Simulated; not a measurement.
# Ba3Cd2Sb4, a composed functional: a self-consistent calculation at fixed positions

Program: an electronic-structure code (development build), plane waves with its own PAW datasets. The cell is strained, with displaced atoms. It was generated, and needn't be a real material.

## Input

Lengths are in Å, energies in eV and positions fractional. Keys for the starting density, mixing and convergence are left out.

```yaml
crystal:
  lattice:
    - [-0.000492, 4.9151, 0.012531]
    - [9.048789, -2.458452, 0.014519]
    - [2.931042, -0.018607, -7.209201]
  atoms:
    - { symbol: Ba, position: [0.178501, 0.271884, 0.398285] }
    - { symbol: Ba, position: [0.837739, 0.708674, 0.596988] }
    - { symbol: Ba, position: [0.022924, 0.016457, 0.9806] }
    - { symbol: Cd, position: [0.319333, 0.667588, 0.984824] }
    - { symbol: Cd, position: [0.651121, 0.33525, 0.035424] }
    - { symbol: Sb, position: [0.187288, 0.417202, 0.805723] }
    - { symbol: Sb, position: [0.74629, 0.584413, 0.201875] }
    - { symbol: Sb, position: [0.47813, 0.003961, 0.672796] }
    - { symbol: Sb, position: [0.526757, 0.991614, 0.327944] }
kpoints:
  mp_grid: { grid: [4, 2, 3], shift: [0.0, 0.0, 0.0] }
magnetization:
  spin_polarized: false
scf:
  occupations: { method: fermi_dirac }
  lower_state_search: "off"
hamiltonian:
  pseudopotentials: { kind: paw }
  xc: { exchange: { rpw86: 0.79, rpbe: 0.21 }, correlation: pbesol }
basis:
  ecutwfc: 420
```

## Result

- Free energy: -60774.7676 eV per cell, -6752.7520 eV per atom (its zero depends on the PAW datasets)
- Energy extrapolated to zero smearing: -60774.7472 eV per cell
- Valence electrons: 130
- k-points at the start of the run: 14
- Spin: not polarised

Electrons near each atom are the smooth valence density's integral over a sphere (radii in Å: Ba 1.40, Cd 1.40, Sb 1.40). The spheres may overlap, only waves up to 11 Å⁻¹ are summed, and the values aren't ionic charges.

| Atom | Electrons |
|---|---|
| Ba 1 | 7.37 |
| Ba 2 | 7.35 |
| Ba 3 | 7.37 |
| Cd 4 | 18.72 |
| Cd 5 | 18.73 |
| Sb 6 | 13.18 |
| Sb 7 | 13.18 |
| Sb 8 | 13.23 |
| Sb 9 | 13.20 |

Long-wave Fourier components of the smooth valence density, as its integral over the cell times exp(-iG·r), in electrons:

| h k l | d, Å | Re | Im |
|---|---|---|---|
| 0 1 0 | 8.390 | -10.2 | -0.41 |
| 0 0 1 | 7.216 | 27.4 | -1.72 |
| 0 1 1 | 6.894 | -28.1 | 1.05 |
| 1 0 0 | 4.719 | -24.0 | -1.50 |
| 1 -1 0 | 4.715 | -16.5 | -0.62 |
| 0 1 -1 | 4.673 | -27.0 | -2.12 |
| 0 2 1 | 4.416 | -19.2 | 2.28 |
| 0 2 0 | 4.195 | 12.9 | -1.55 |
| 1 -1 -1 | 4.162 | 12.0 | 3.78 |
| 1 0 1 | 4.145 | 19.3 | 3.74 |
| 0 1 2 | 3.884 | -1.13 | 3.39 |
| 1 0 -1 | 3.779 | -24.4 | -8.74 |
| 1 -1 1 | 3.762 | -19.8 | -3.70 |
| 1 1 0 | 3.695 | -7.95 | -1.40 |

This state isn't known to be the ground state.
